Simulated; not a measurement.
# O3LaV, PBE with spin-orbit coupling: a self-consistent calculation at fixed positions

Program: an electronic-structure code (development build), plane waves with its own PAW datasets. The cell matches entry 4124856 of the Crystallography Open Database, at 1.009 times its volume per atom.

## Input

Lengths are in Å, energies in eV and positions fractional. Keys for the starting density, mixing and convergence are left out.

```yaml
crystal:
  lattice:
    - [3.921405, 0.0, 0.0]
    - [0.0, 3.921405, 0.0]
    - [0.0, 0.0, 3.921405]
  atoms:
    - { symbol: O, position: [0.5, 0.5, 0.0] }
    - { symbol: O, position: [0.0, 0.5, 0.5] }
    - { symbol: O, position: [0.5, 0.0, 0.5] }
    - { symbol: La, position: [0.0, 0.0, 0.0] }
    - { symbol: V, position: [0.5, 0.5, 0.5] }
kpoints:
  mp_grid: { grid: [5, 5, 5], shift: [0.5, 0.5, 0.5] }
magnetization:
  noncollinear: true
  spin_orbit: true
scf:
  occupations: { method: gaussian, width: 0.0373 }
hamiltonian:
  pseudopotentials: { kind: paw_fr }
  xc: pbe
basis:
  ecutwfc: 420
```

## Result

- Free energy: -10876.9370 eV per cell, -2175.3874 eV per atom (its zero depends on the PAW datasets)
- Energy extrapolated to zero smearing: -10876.9349 eV per cell
- Valence electrons: 42
- k-points at the start of the run: 10
- Spin: spinor wavefunctions, with every site's spin moment under 0.01 μB

Electrons near each atom are the smooth valence density's integral over a sphere (radii in Å: O 0.95, La 1.40, V 1.40). The spheres may overlap, only waves up to 11 Å⁻¹ are summed, and the values aren't ionic charges.

| Atom | Electrons |
|---|---|
| O 1 | 5.72 |
| O 2 | 5.72 |
| O 3 | 5.72 |
| La 4 | 8.12 |
| V 5 | 13.29 |

Long-wave Fourier components of the smooth valence density, as the integral over the cell of the density times exp(-iG·r), in electrons:

| h k l | d, Å | Re | Im |
|---|---|---|---|
| 0 0 1 | 3.921 | -9.05 | 0.00 |
| 0 1 0 | 3.921 | -9.05 | 0.00 |
| 1 0 0 | 3.921 | -9.05 | 0.00 |
| 0 1 1 | 2.773 | 7.03 | 0.00 |
| 0 1 -1 | 2.773 | 7.03 | 0.00 |
| 1 0 1 | 2.773 | 7.03 | 0.00 |
| 1 0 -1 | 2.773 | 7.03 | 0.00 |
| 1 1 0 | 2.773 | 7.03 | 0.00 |
| 1 -1 0 | 2.773 | 7.03 | 0.00 |
| 1 1 1 | 2.264 | 6.29 | 0.00 |
| 1 1 -1 | 2.264 | 6.29 | 0.00 |
| 1 -1 1 | 2.264 | 6.29 | 0.00 |
| 1 -1 -1 | 2.264 | 6.29 | 0.00 |
| 0 0 2 | 1.961 | 15.6 | 0.00 |

A later search on this cell and these settings reached a state 27 meV per atom lower, so the state above isn't the ground state.
